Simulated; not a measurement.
# Rb4Se6Ge2, BLYP: a self-consistent calculation at fixed positions

Program: an electronic-structure code (development build), plane waves with its own PAW datasets. The cell matches entry 8104146 of the Crystallography Open Database, at 0.991 times its volume per atom.

## Input

Lengths are in Å, energies in eV and positions fractional. Keys for the starting density, mixing and convergence are left out.

```yaml
crystal:
  lattice:
    - [0.0, 7.110805, 0.0]
    - [6.920897, -3.555402, 0.0]
    - [-1.296384, 3.555402, -8.211319]
  atoms:
    - { symbol: Rb, position: [0.8099, 0.4377, 0.8179] }
    - { symbol: Rb, position: [0.1901, 0.5623, 0.1821] }
    - { symbol: Se, position: [0.1117, 0.8156, 0.5922] }
    - { symbol: Se, position: [0.8883, 0.1844, 0.4078] }
    - { symbol: Ge, position: [0.1197, 0.054, 0.8146] }
    - { symbol: Ge, position: [0.8803, 0.946, 0.1854] }
    - { symbol: Se, position: [0.2864, 0.0, 0.0] }
    - { symbol: Se, position: [0.7136, 0.0, 0.0] }
    - { symbol: Rb, position: [0.586, 0.8029, 0.6309] }
    - { symbol: Rb, position: [0.414, 0.1971, 0.3691] }
    - { symbol: Se, position: [0.2984, 0.372, 0.7752] }
    - { symbol: Se, position: [0.7016, 0.628, 0.2248] }
kpoints:
  mp_grid: { grid: [3, 3, 3], shift: [0.0, 0.0, 0.5] }
magnetization:
  spin_polarized: false
scf:
  occupations: { method: fermi_dirac, width: 0.0848 }
  lower_state_search: "off"
hamiltonian:
  pseudopotentials: { kind: paw }
  xc: blyp
basis:
  ecutwfc: 420
```

## Result

- Free energy: -54620.4356 eV per cell, -4551.7030 eV per atom (its zero depends on the PAW datasets)
- Energy extrapolated to zero smearing: -54620.4347 eV per cell
- Valence electrons: 160
- k-points at the start of the run: 10
- Spin: not polarised

Electrons near each atom are the smooth valence density's integral over a sphere (radii in Å: Rb 1.40, Se 1.40, Ge 1.40). The spheres may overlap, only waves up to 11 Å⁻¹ are summed, and the values aren't ionic charges.

| Atom | Electrons |
|---|---|
| Rb 1 | 7.44 |
| Rb 2 | 7.44 |
| Se 3 | 15.08 |
| Se 4 | 15.08 |
| Ge 5 | 13.04 |
| Ge 6 | 13.04 |
| Se 7 | 14.97 |
| Se 8 | 14.97 |
| Rb 9 | 7.44 |
| Rb 10 | 7.44 |
| Se 11 | 15.09 |
| Se 12 | 15.09 |

Long-wave Fourier components of the smooth valence density, as its integral over the cell times exp(-iG·r), in electrons:

| h k l | d, Å | Re | Im |
|---|---|---|---|
| 0 0 1 | 8.211 | 15.8 | 0.00 |
| 0 1 0 | 6.836 | 35.9 | 0.00 |
| 1 0 0 | 6.036 | 18.1 | 0.00 |
| 1 -1 1 | 6.036 | 18.1 | 0.00 |
| 1 0 1 | 5.752 | 26.8 | 0.00 |
| 1 -1 0 | 5.752 | 26.8 | 0.00 |
| 0 1 -1 | 5.710 | 7.76 | 0.00 |
| 0 1 1 | 4.892 | 24.4 | 0.00 |
| 1 0 -1 | 4.290 | -42.7 | 0.00 |
| 1 -1 2 | 4.290 | -42.7 | 0.00 |
| 0 0 2 | 4.106 | -11.8 | 0.00 |
| 1 0 2 | 3.995 | -2.55 | 0.00 |
| 1 -1 -1 | 3.995 | -2.55 | 0.00 |
| 1 -2 1 | 3.850 | 6.55 | 0.00 |

This state isn't known to be the ground state.
